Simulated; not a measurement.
# Dy4In3Ge3, PBE: a self-consistent calculation at fixed positions

Program: an electronic-structure code (development build), plane waves with its own PAW datasets. The cell is a crystal's, with a point defect. It was generated, and needn't be a real material.

## Input

Lengths are in Å, energies in eV and positions fractional. Keys for the starting density, mixing and convergence are left out.

```yaml
crystal:
  lattice:
    - [7.100632, -0.11349, 0.037973]
    - [-0.11349, 7.337919, 0.003116]
    - [0.0217, 0.001781, 4.207625]
  atoms:
    - { symbol: Dy, position: [0.135459, 0.682462, 0.508192] }
    - { symbol: Dy, position: [0.334024, 0.177871, 0.54644] }
    - { symbol: Dy, position: [0.830607, 0.295369, 0.52344] }
    - { symbol: Dy, position: [0.665597, 0.823849, 0.505009] }
    - { symbol: In, position: [0.98569, 0.006717, 0.950796] }
    - { symbol: In, position: [0.520816, 0.486604, 0.971705] }
    - { symbol: Ge, position: [0.399999, 0.883718, 0.022715] }
    - { symbol: Ge, position: [0.115385, 0.39677, 0.052848] }
    - { symbol: Ge, position: [0.61919, 0.141384, 0.022311] }
    - { symbol: In, position: [0.850721, 0.565815, 0.955709] }
kpoints:
  mp_grid: { grid: [3, 3, 4], shift: [0.5, 0.0, 0.0] }
magnetization:
  spin_polarized: false
scf:
  occupations: { method: fermi_dirac }
  lower_state_search: "off"
hamiltonian:
  pseudopotentials: { kind: paw }
  xc: pbe
basis:
  ecutwfc: 420
```

## Result

- Free energy: -72088.6828 eV per cell, -7208.8683 eV per atom (its zero depends on the PAW datasets)
- Energy extrapolated to zero smearing: -72087.1812 eV per cell
- Valence electrons: 161
- k-points at the start of the run: 19
- Spin: not polarised

Electrons near each atom are the smooth valence density's integral over a sphere (radii in Å: Dy 1.40, In 1.40, Ge 1.40). The spheres may overlap, only waves up to 11 Å⁻¹ are summed, and the values aren't ionic charges.

| Atom | Electrons |
|---|---|
| Dy 1 | 17.96 |
| Dy 2 | 17.96 |
| Dy 3 | 18.13 |
| Dy 4 | 17.98 |
| In 5 | 11.54 |
| In 6 | 11.70 |
| Ge 7 | 13.12 |
| Ge 8 | 13.25 |
| Ge 9 | 13.29 |
| In 10 | 12.08 |

Long-wave Fourier components of the smooth valence density, as its integral over the cell times exp(-iG·r), in electrons:

| h k l | d, Å | Re | Im |
|---|---|---|---|
| 0 1 0 | 7.335 | 0.35 | -7.04 |
| 1 0 0 | 7.098 | -0.90 | 6.77 |
| 1 -1 0 | 5.183 | -22.0 | -0.81 |
| 1 1 0 | 5.022 | -16.5 | -0.69 |
| 0 0 1 | 4.207 | 0.26 | 8.39 |
| 0 2 0 | 3.668 | -13.6 | 1.95 |
| 0 1 1 | 3.651 | -2.31 | -4.11 |
| 0 1 -1 | 3.648 | -5.68 | -5.56 |
| 1 0 1 | 3.636 | -8.88 | 2.28 |
| 1 0 -1 | 3.603 | -3.42 | -0.70 |
| 2 0 0 | 3.549 | -3.51 | -5.51 |
| 1 -2 0 | 3.301 | 11.3 | 1.67 |
| 1 -1 1 | 3.278 | 11.3 | 7.89 |
| 1 -1 -1 | 3.256 | -4.80 | -5.48 |

This state isn't known to be the ground state.
